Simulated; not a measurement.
# Be8B2, a composed functional: a self-consistent calculation at fixed positions

Program: an electronic-structure code (development build), plane waves with its own PAW datasets. The cell is strained, with displaced atoms. It was generated, and needn't be a real material.

## Input

Lengths are in Å, energies in eV and positions fractional. Keys for the starting density, mixing and convergence are left out.

```yaml
crystal:
  lattice:
    - [3.506372, -0.025056, -0.043918]
    - [-0.025056, 3.43235, -0.030887]
    - [-0.091902, -0.064634, 7.140199]
  atoms:
    - { symbol: Be, position: [0.002737, 0.99708, 0.998184] }
    - { symbol: Be, position: [0.504948, 0.487035, 0.998565] }
    - { symbol: Be, position: [0.007227, 0.483128, 0.480825] }
    - { symbol: Be, position: [0.50932, 0.997192, 0.51355] }
    - { symbol: B, position: [0.986018, 0.524025, 0.166823] }
    - { symbol: B, position: [0.494592, 0.991686, 0.82792] }
    - { symbol: Be, position: [0.990472, 0.008414, 0.309759] }
    - { symbol: Be, position: [0.497936, 0.512113, 0.297209] }
    - { symbol: Be, position: [0.508894, 0.500364, 0.692905] }
    - { symbol: Be, position: [0.978778, 0.996908, 0.699716] }
kpoints:
  mp_grid: { grid: [5, 5, 3], shift: [0.0, 0.5, 0.0] }
magnetization:
  spin_polarized: false
scf:
  occupations: { method: fermi_dirac }
  lower_state_search: "off"
hamiltonian:
  pseudopotentials: { kind: paw }
  xc: { exchange: { rpbe: 0.31, b88: 0.69 }, correlation: pbe }
basis:
  ecutwfc: 420
```

## Result

- Free energy: -1059.6191 eV per cell, -105.9619 eV per atom (its zero depends on the PAW datasets)
- Energy extrapolated to zero smearing: -1059.5967 eV per cell
- Valence electrons: 22
- k-points at the start of the run: 38
- Spin: not polarised

Electrons near each atom are the smooth valence density's integral over a sphere (radii in Å: Be 1.31, B 1.15). The spheres may overlap, only waves up to 11 Å⁻¹ are summed, and the values aren't ionic charges.

| Atom | Electrons |
|---|---|
| Be 1 | 2.19 |
| Be 2 | 2.21 |
| Be 3 | 2.31 |
| Be 4 | 2.31 |
| B 5 | 3.03 |
| B 6 | 3.04 |
| Be 7 | 2.40 |
| Be 8 | 2.34 |
| Be 9 | 2.40 |
| Be 10 | 2.36 |

Long-wave Fourier components of the smooth valence density, as its integral over the cell times exp(-iG·r), in electrons:

| h k l | d, Å | Re | Im |
|---|---|---|---|
| 0 0 1 | 7.138 | 0.43 | 0.02 |
| 0 0 2 | 3.569 | -1.19 | 0.03 |
| 1 0 0 | 3.505 | -0.01 | 0.36 |
| 0 1 0 | 3.432 | 0.03 | 0.28 |
| 1 0 -1 | 3.179 | -0.05 | 2.90 |
| 0 1 -1 | 3.115 | -0.20 | -2.66 |
| 1 0 1 | 3.115 | 0.08 | -2.84 |
| 0 1 1 | 3.071 | 0.06 | 2.94 |
| 1 0 -2 | 2.533 | -0.09 | 1.49 |
| 0 1 -2 | 2.497 | -0.17 | -1.88 |
| 1 -1 0 | 2.470 | -0.74 | -0.10 |
| 1 0 2 | 2.469 | 0.24 | -1.54 |
| 0 1 2 | 2.451 | 0.07 | 1.40 |
| 1 1 0 | 2.434 | -0.77 | 0.00 |

This state isn't known to be the ground state.
